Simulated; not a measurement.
# Li2SnAg, a composed functional with spin-orbit coupling: a self-consistent calculation at fixed positions

Program: an electronic-structure code (development build), plane waves with its own PAW datasets. The cell is a crystal's, with a point defect. It was generated, and needn't be a real material.

## Input

Lengths are in Å, energies in eV and positions fractional. Keys for the starting density, mixing and convergence are left out.

```yaml
crystal:
  lattice:
    - [0.019601, 3.197567, 3.145717]
    - [3.211456, 0.016413, 3.148905]
    - [3.207878, 3.197177, 0.019991]
  atoms:
    - { symbol: Li, position: [0.466289, 0.378446, 0.581055] }
    - { symbol: Sn, position: [0.757644, 0.767621, 0.794518] }
    - { symbol: Li, position: [0.261599, 0.290662, 0.299515] }
    - { symbol: Ag, position: [0.011329, 0.052265, 0.989375] }
kpoints:
  mp_grid: { grid: [3, 3, 3], shift: [0, 0, 0] }
magnetization:
  noncollinear: true
  spin_orbit: true
scf:
  occupations: { method: fermi_dirac }
hamiltonian:
  pseudopotentials: { kind: paw_fr }
  xc:
    exchange: pbe
    correlation: pbe
    exx: { coeff: 0.145, omega: 0.306 }
basis:
  ecutwfc: 420
```

## Result

The hybrid ran on the mesh above. Its free energy and density were then corrected to a 5×5×5 mesh, by adding the change that a PBE run showed between the two meshes.

- Free energy: -14029.0934 eV per cell, -3507.2734 eV per atom (its zero depends on the PAW datasets)
- Valence electrons: 39
- k-points at the start of the run: 14
- Spin: spinor wavefunctions, with every site's spin moment under 0.01 μB

Electrons near each atom are the smooth valence density's integral over a sphere (radii in Å: Li 1.40, Sn 1.40, Ag 1.40). The spheres may overlap, only waves up to 11 Å⁻¹ are summed, and the values aren't ionic charges.

| Atom | Electrons |
|---|---|
| Li 1 | 3.19 |
| Sn 2 | 12.46 |
| Li 3 | 2.85 |
| Ag 4 | 18.29 |

Long-wave Fourier components of the smooth valence density, as the integral over the cell of the density times exp(-iG·r), in electrons:

| h k l | d, Å | Re | Im |
|---|---|---|---|
| 1 1 1 | 3.688 | 8.89 | -12.7 |
| 0 1 0 | 3.663 | 12.6 | 1.36 |
| 1 0 0 | 3.658 | 12.5 | 5.97 |
| 0 0 1 | 3.657 | 14.4 | 9.18 |
| 0 1 1 | 3.200 | 5.04 | 1.41 |
| 1 0 1 | 3.189 | 5.10 | 2.86 |
| 1 1 0 | 3.137 | 2.85 | -1.52 |
| 1 1 2 | 2.264 | 16.5 | -7.91 |
| 1 -1 0 | 2.253 | 18.1 | 2.32 |
| 1 2 1 | 2.248 | 14.2 | -8.80 |
| 2 1 1 | 2.242 | 16.5 | -6.62 |
| 1 0 -1 | 2.232 | 17.9 | 1.45 |
| 0 1 -1 | 2.231 | 16.6 | -1.13 |
| 1 2 2 | 1.933 | 7.76 | -2.57 |

This state isn't known to be the ground state.
